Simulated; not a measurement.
# BeTe, RPBE: a self-consistent calculation at fixed positions

Program: an electronic-structure code (development build), plane waves with its own PAW datasets. The cell is a known structure type with other elements put in, then strained and with its atoms displaced. It was generated, and needn't be a real material.

## Input

Lengths are in Å, energies in eV and positions fractional. Keys for the starting density, mixing and convergence are left out.

```yaml
crystal:
  lattice:
    - [-0.10947, 2.86316, 3.016426]
    - [2.773435, 0.019291, 2.887664]
    - [2.736554, 2.697518, 0.056172]
  atoms:
    - { symbol: Be, position: [0.996293, 0.992368, 0.022969] }
    - { symbol: Te, position: [0.488659, 0.514517, 0.506352] }
kpoints:
  mp_grid: { grid: [5, 6, 6], shift: [0.5, 0.5, 0.0] }
magnetization:
  spin_polarized: false
scf:
  occupations: { method: fermi_dirac, width: 0.0194 }
  lower_state_search: "off"
hamiltonian:
  pseudopotentials: { kind: paw }
  xc: rpbe
basis:
  ecutwfc: 420
```

## Result

- Free energy: -7081.9936 eV per cell, -3540.9968 eV per atom (its zero depends on the PAW datasets)
- Energy extrapolated to zero smearing: -7081.9931 eV per cell
- Valence electrons: 18
- k-points at the start of the run: 90
- Spin: not polarised

Electrons near each atom are the smooth valence density's integral over a sphere (radii in Å: Be 1.31, Te 1.40). The spheres may overlap, only waves up to 11 Å⁻¹ are summed, and the values aren't ionic charges.

| Atom | Electrons |
|---|---|
| Be 1 | 1.31 |
| Te 2 | 14.07 |

Long-wave Fourier components of the smooth valence density, as its integral over the cell times exp(-iG·r), in electrons:

| h k l | d, Å | Re | Im |
|---|---|---|---|
| 1 0 0 | 3.427 | -9.81 | -0.74 |
| 1 1 1 | 3.252 | -9.48 | 0.56 |
| 0 1 0 | 3.230 | -9.40 | 0.95 |
| 0 0 1 | 3.167 | -9.32 | 0.30 |
| 1 1 0 | 2.919 | 9.50 | -0.14 |
| 0 1 1 | 2.806 | 9.04 | -1.18 |
| 1 0 1 | 2.764 | 8.95 | 0.22 |
| 2 1 1 | 2.074 | 6.25 | 0.06 |
| 1 0 -1 | 2.046 | 6.11 | 0.68 |
| 1 -1 0 | 2.022 | 5.92 | 0.96 |
| 1 2 1 | 2.000 | 5.89 | -0.89 |
| 0 1 -1 | 1.946 | 5.72 | -0.28 |
| 1 1 2 | 1.921 | 5.57 | -0.56 |
| 2 1 0 | 1.798 | -5.17 | -0.29 |

This state isn't known to be the ground state.
